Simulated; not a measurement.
# Sn2S6Nb4, PBE: a self-consistent calculation at fixed positions

Program: an electronic-structure code (development build), plane waves with its own PAW datasets. The cell is a known structure type with other elements put in, then strained and with its atoms displaced. It was generated, and needn't be a real material.

## Input

Lengths are in Å, energies in eV and positions fractional. Keys for the starting density, mixing and convergence are left out.

```yaml
crystal:
  lattice:
    - [0.023248, 7.124797, 0.017804]
    - [6.116819, -3.542221, -0.087229]
    - [3.995508, -0.003563, -6.474526]
  atoms:
    - { symbol: Sn, position: [0.156088, 0.471417, 0.860105] }
    - { symbol: Sn, position: [0.329191, 0.480692, 0.35127] }
    - { symbol: S, position: [0.170286, 0.211111, 0.736104] }
    - { symbol: S, position: [0.027279, 0.207424, 0.231602] }
    - { symbol: S, position: [0.54507, 0.876791, 0.722387] }
    - { symbol: S, position: [0.329755, 0.870934, 0.212969] }
    - { symbol: S, position: [0.849849, 0.528128, 0.747987] }
    - { symbol: S, position: [0.668047, 0.535977, 0.243597] }
    - { symbol: Nb, position: [0.497277, 0.123448, 0.846265] }
    - { symbol: Nb, position: [0.618853, 0.112934, 0.345543] }
    - { symbol: Nb, position: [0.771687, 0.731748, 0.899928] }
    - { symbol: Nb, position: [0.969917, 0.747882, 0.393283] }
kpoints:
  mp_grid: { grid: [3, 4, 3], shift: [0.0, 0.5, 0.0] }
magnetization:
  spin_polarized: false
scf:
  occupations: { method: fermi_dirac }
  lower_state_search: "off"
hamiltonian:
  pseudopotentials: { kind: paw }
  xc: pbe
basis:
  ecutwfc: 420
```

## Result

- Free energy: -35668.7822 eV per cell, -2972.3985 eV per atom (its zero depends on the PAW datasets)
- Energy extrapolated to zero smearing: -35668.5602 eV per cell
- Valence electrons: 116
- k-points at the start of the run: 18
- Spin: not polarised

Electrons near each atom are the smooth valence density's integral over a sphere (radii in Å: Sn 1.40, S 1.32, Nb 1.40). The spheres may overlap, only waves up to 11 Å⁻¹ are summed, and the values aren't ionic charges.

| Atom | Electrons |
|---|---|
| Sn 1 | 12.40 |
| Sn 2 | 12.42 |
| S 3 | 5.39 |
| S 4 | 5.42 |
| S 5 | 5.59 |
| S 6 | 5.64 |
| S 7 | 5.70 |
| S 8 | 5.76 |
| Nb 9 | 11.29 |
| Nb 10 | 11.20 |
| Nb 11 | 11.46 |
| Nb 12 | 11.36 |

Long-wave Fourier components of the smooth valence density, as its integral over the cell times exp(-iG·r), in electrons:

| h k l | d, Å | Re | Im |
|---|---|---|---|
| 0 0 1 | 6.423 | 1.42 | -0.72 |
| 1 0 0 | 5.891 | -5.10 | -0.22 |
| 1 -1 0 | 5.846 | -3.00 | 0.58 |
| 0 1 1 | 5.838 | 0.14 | -1.04 |
| 1 -1 -1 | 5.188 | 1.30 | 3.96 |
| 1 0 1 | 5.188 | -1.99 | 3.81 |
| 0 1 0 | 5.174 | -8.81 | 2.68 |
| 1 0 -1 | 3.808 | 0.68 | -0.34 |
| 0 1 2 | 3.785 | -1.52 | 0.03 |
| 1 -1 1 | 3.783 | 0.26 | -0.24 |
| 2 -1 0 | 3.562 | 34.4 | 0.13 |
| 1 1 1 | 3.554 | -7.96 | -34.3 |
| 1 -2 -1 | 3.534 | 7.70 | -33.1 |
| 1 -1 -2 | 3.270 | 5.40 | -2.98 |

This state isn't known to be the ground state.
